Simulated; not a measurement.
# Ca2CuI3, revPBE with spin-orbit coupling: a self-consistent calculation at fixed positions

Program: an electronic-structure code (development build), plane waves with its own PAW datasets. The cell is a known structure type with other elements put in, then strained and with its atoms displaced. It was generated, and needn't be a real material.

## Input

Lengths are in Å, energies in eV and positions fractional. Keys for the starting density, mixing and convergence are left out.

```yaml
crystal:
  lattice:
    - [-0.019996, -0.021886, 4.163366]
    - [-0.023629, -4.836287, 0.025379]
    - [8.004101, 2.46735, -2.131919]
  atoms:
    - { symbol: Ca, position: [0.696058, 0.167736, 0.314488] }
    - { symbol: Ca, position: [0.32327, 0.854338, 0.700946] }
    - { symbol: Cu, position: [0.012778, 0.485907, 0.994329], spin: 1, spin_axis: [-0.0048, -0.00526, 0.99997] }
    - { symbol: I, position: [0.879265, 0.300707, 0.683349] }
    - { symbol: I, position: [0.145562, 0.688922, 0.27383] }
    - { symbol: I, position: [0.066105, 0.054537, 0.993793] }
kpoints:
  mp_grid: { grid: [5, 4, 3], shift: [0.0, 0.0, 0.0] }
magnetization:
  noncollinear: true
  spin_orbit: true
scf:
  occupations: { method: fermi_dirac, width: 0.0102 }
hamiltonian:
  pseudopotentials: { kind: paw_fr }
  xc: revpbe
basis:
  ecutwfc: 420
```

## Result

- Free energy: -32835.8807 eV per cell, -5472.6468 eV per atom (its zero depends on the PAW datasets)
- Energy extrapolated to zero smearing: -32835.8800 eV per cell
- Valence electrons: 90
- k-points at the start of the run: 60
- Spin: spinor wavefunctions
- Total spin moment of the cell: about (0.0, 0.0, 0.2) μB

Electrons near each atom are the smooth valence density's integral over a sphere (radii in Å: Ca 1.40, Cu 1.40, I 1.40). The spheres may overlap, only waves up to 11 Å⁻¹ are summed, and the values aren't ionic charges. The spin moments are the program's own, under a smooth weight round each atom that overlaps its neighbours', so an atom can show some of a neighbour's spin and they needn't add up to the total.

| Atom | Electrons | Spin moment (x, y, z), μB |
|---|---|---|
| Ca 1 | 8.50 | 0.00, 0.00, 0.02 |
| Ca 2 | 8.52 | 0.00, 0.00, 0.02 |
| Cu 3 | 19.42 | 0.00, 0.00, 0.01 |
| I 4 | 15.29 | 0.00, 0.00, 0.00 |
| I 5 | 15.34 | 0.00, 0.00, 0.00 |
| I 6 | 15.56 | 0.00, 0.00, 0.00 |

Long-wave Fourier components of the smooth valence density, as its integral over the cell times exp(-iG·r), in electrons:

| h k l | d, Å | Re | Im |
|---|---|---|---|
| 0 0 1 | 7.982 | 18.9 | 0.40 |
| 0 1 -1 | 4.641 | -17.1 | -3.83 |
| 0 1 0 | 4.616 | -5.10 | -6.82 |
| 1 0 -1 | 4.038 | 30.1 | -10.0 |
| 1 0 0 | 4.019 | 38.9 | -7.33 |
| 0 0 2 | 3.991 | -1.82 | -2.38 |
| 0 1 -2 | 3.596 | 0.50 | -9.72 |
| 0 1 1 | 3.562 | 5.84 | -0.06 |
| 1 0 -2 | 3.294 | 15.5 | 0.19 |
| 1 0 1 | 3.264 | 17.5 | -7.09 |
| 1 1 -1 | 3.171 | -39.3 | -2.63 |
| 1 -1 0 | 3.139 | -34.8 | 3.77 |
| 1 1 -2 | 2.961 | -4.69 | -7.19 |
| 1 1 0 | 2.934 | 8.12 | -8.25 |

This state isn't known to be the ground state.
